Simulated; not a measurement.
# K2LiAlF5, a composed functional: a self-consistent calculation at fixed positions

Program: an electronic-structure code (development build), plane waves with its own PAW datasets. The cell is a crystal's, with a point defect. It was generated, and needn't be a real material.

## Input

Lengths are in Å, energies in eV and positions fractional. Keys for the starting density, mixing and convergence are left out.

```yaml
crystal:
  lattice:
    - [0.025827, 3.781623, 3.877978]
    - [4.139766, -0.064879, 3.968684]
    - [4.184956, 3.917521, -0.11007]
  atoms:
    - { symbol: K, position: [0.301084, 0.219951, 0.196396] }
    - { symbol: K, position: [0.773768, 0.745151, 0.749047] }
    - { symbol: Li, position: [0.510893, 0.496709, 0.504768] }
    - { symbol: Al, position: [0.003616, 0.004062, 0.013929] }
    - { symbol: F, position: [0.789625, 0.211538, 0.205081] }
    - { symbol: F, position: [0.261467, 0.789752, 0.774733] }
    - { symbol: F, position: [0.80732, 0.203079, 0.783936] }
    - { symbol: F, position: [0.236165, 0.220211, 0.787838] }
    - { symbol: F, position: [0.820687, 0.751348, 0.204209] }
kpoints:
  mp_grid: { grid: [4, 4, 4], shift: [0.0, 0.0, 0.0] }
magnetization:
  spin_polarized: false
scf:
  occupations: { method: methfessel_paxton, width: 0.2692 }
  lower_state_search: "off"
hamiltonian:
  pseudopotentials: { kind: paw }
  xc: { exchange: slater, correlation: vwn5 }
basis:
  ecutwfc: 420
```

## Result

- Free energy: -7687.8608 eV per cell, -854.2068 eV per atom (its zero depends on the PAW datasets)
- Energy extrapolated to zero smearing: -7687.8562 eV per cell
- Valence electrons: 59
- k-points at the start of the run: 36
- Spin: not polarised

Electrons near each atom are the smooth valence density's integral over a sphere (radii in Å: K 1.40, Li 1.40, Al 1.40, F 0.96). The spheres may overlap, only waves up to 11 Å⁻¹ are summed, and the values aren't ionic charges.

| Atom | Electrons |
|---|---|
| K 1 | 7.88 |
| K 2 | 7.86 |
| Li 3 | 2.53 |
| Al 4 | 5.45 |
| F 5 | 6.78 |
| F 6 | 6.71 |
| F 7 | 6.79 |
| F 8 | 6.75 |
| F 9 | 6.74 |

Long-wave Fourier components of the smooth valence density, as its integral over the cell times exp(-iG·r), in electrons:

| h k l | d, Å | Re | Im |
|---|---|---|---|
| 0 0 1 | 4.732 | 8.86 | 6.83 |
| 0 1 0 | 4.663 | 6.43 | -5.87 |
| 1 1 1 | 4.554 | 4.69 | 5.41 |
| 1 0 0 | 4.515 | 4.62 | 5.41 |
| 0 1 1 | 4.149 | -1.31 | -2.34 |
| 1 1 0 | 3.974 | -2.52 | 0.03 |
| 1 0 1 | 3.878 | 9.67 | 0.77 |
| 1 0 -1 | 2.876 | -2.97 | -0.37 |
| 1 2 1 | 2.864 | -2.40 | 2.01 |
| 1 1 2 | 2.858 | 7.90 | 4.16 |
| 0 1 -1 | 2.849 | 7.58 | -4.48 |
| 1 -1 0 | 2.809 | 6.76 | -1.23 |
| 2 1 1 | 2.707 | 6.87 | 0.88 |
| 0 1 2 | 2.504 | -5.98 | 3.22 |

This state isn't known to be the ground state.
